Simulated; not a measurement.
# Rb2Mo2F6, PBE +U: a self-consistent calculation at fixed positions

Program: an electronic-structure code (development build), plane waves with its own PAW datasets. The cell is a known structure type with other elements put in, then strained and with its atoms displaced. It was generated, and needn't be a real material.

## Input

Lengths are in Å, energies in eV and positions fractional. Keys for the starting density, mixing and convergence are left out.

```yaml
crystal:
  lattice:
    - [0.011797, 4.145793, 4.168357]
    - [4.220164, -0.032575, 4.212729]
    - [4.204689, 4.174689, -0.017099]
  atoms:
    - { symbol: Rb, position: [0.22107, 0.244257, 0.280735] }
    - { symbol: Rb, position: [0.792631, 0.700587, 0.753644] }
    - { symbol: Mo, position: [0.976972, 0.022672, 0.994889] }
    - { symbol: Mo, position: [0.506107, 0.505543, 0.536562] }
    - { symbol: F, position: [0.789803, 0.213573, 0.237707] }
    - { symbol: F, position: [0.234052, 0.779368, 0.221832] }
    - { symbol: F, position: [0.235136, 0.763635, 0.789945] }
    - { symbol: F, position: [0.750178, 0.221708, 0.78761] }
    - { symbol: F, position: [0.202535, 0.231907, 0.792531] }
    - { symbol: F, position: [0.748707, 0.775859, 0.228958] }
kpoints:
  mp_grid: { grid: [4, 4, 4], shift: [0.0, 0.5, 0.5] }
magnetization:
  spin_polarized: true
scf:
  occupations: { method: gaussian, width: 0.1181 }
hamiltonian:
  pseudopotentials: { kind: paw }
  xc: pbe
  hubbard:
    projectors: all-electron-ortho-atomic
    sites: [{ species: Mo, l: d, u_eff: 1.69 }]
    double_counting: amf
basis:
  ecutwfc: 420
```

## Result

- Free energy: -21297.3557 eV per cell, -2129.7356 eV per atom (its zero depends on the PAW datasets)
- Energy extrapolated to zero smearing: -21297.3557 eV per cell
- Valence electrons: 88
- k-points at the start of the run: 32
- Spin: collinear
- Total spin moment of the cell: about 2.0 μB

Electrons near each atom are the smooth valence density's integral over a sphere (radii in Å: Rb 1.40, Mo 1.40, F 0.96). The spheres may overlap, only waves up to 11 Å⁻¹ are summed, and the values aren't ionic charges. The spin moments are the program's own, from other spheres that don't overlap.

| Atom | Electrons | Spin moment, μB |
|---|---|---|
| Rb 1 | 7.50 | 0.00 |
| Rb 2 | 7.51 | 0.00 |
| Mo 3 | 14.12 | 1.20 |
| Mo 4 | 12.61 | -0.42 |
| F 5 | 6.82 | 0.08 |
| F 6 | 6.74 | 0.03 |
| F 7 | 6.79 | 0.04 |
| F 8 | 6.88 | 0.08 |
| F 9 | 6.84 | 0.08 |
| F 10 | 6.78 | 0.04 |

Long-wave Fourier components of the smooth valence density, as its integral over the cell times exp(-iG·r), in electrons:

| h k l | d, Å | Re | Im |
|---|---|---|---|
| 0 1 0 | 4.878 | 4.04 | -1.25 |
| 0 0 1 | 4.855 | 6.24 | 2.47 |
| 1 1 1 | 4.828 | 4.27 | 3.48 |
| 1 0 0 | 4.810 | 7.23 | 1.94 |
| 0 1 1 | 4.207 | 21.4 | -5.88 |
| 1 1 0 | 4.199 | 21.5 | -3.30 |
| 1 0 1 | 4.176 | 20.8 | -0.45 |
| 0 1 -1 | 2.983 | 13.7 | 3.55 |
| 1 2 1 | 2.981 | 12.8 | -1.85 |
| 1 -1 0 | 2.965 | 12.5 | 3.40 |
| 1 1 2 | 2.962 | 12.6 | -2.24 |
| 1 0 -1 | 2.962 | 13.5 | 1.37 |
| 2 1 1 | 2.939 | 12.1 | -6.18 |
| 1 2 0 | 2.546 | 0.59 | -0.30 |

This state isn't known to be the ground state.
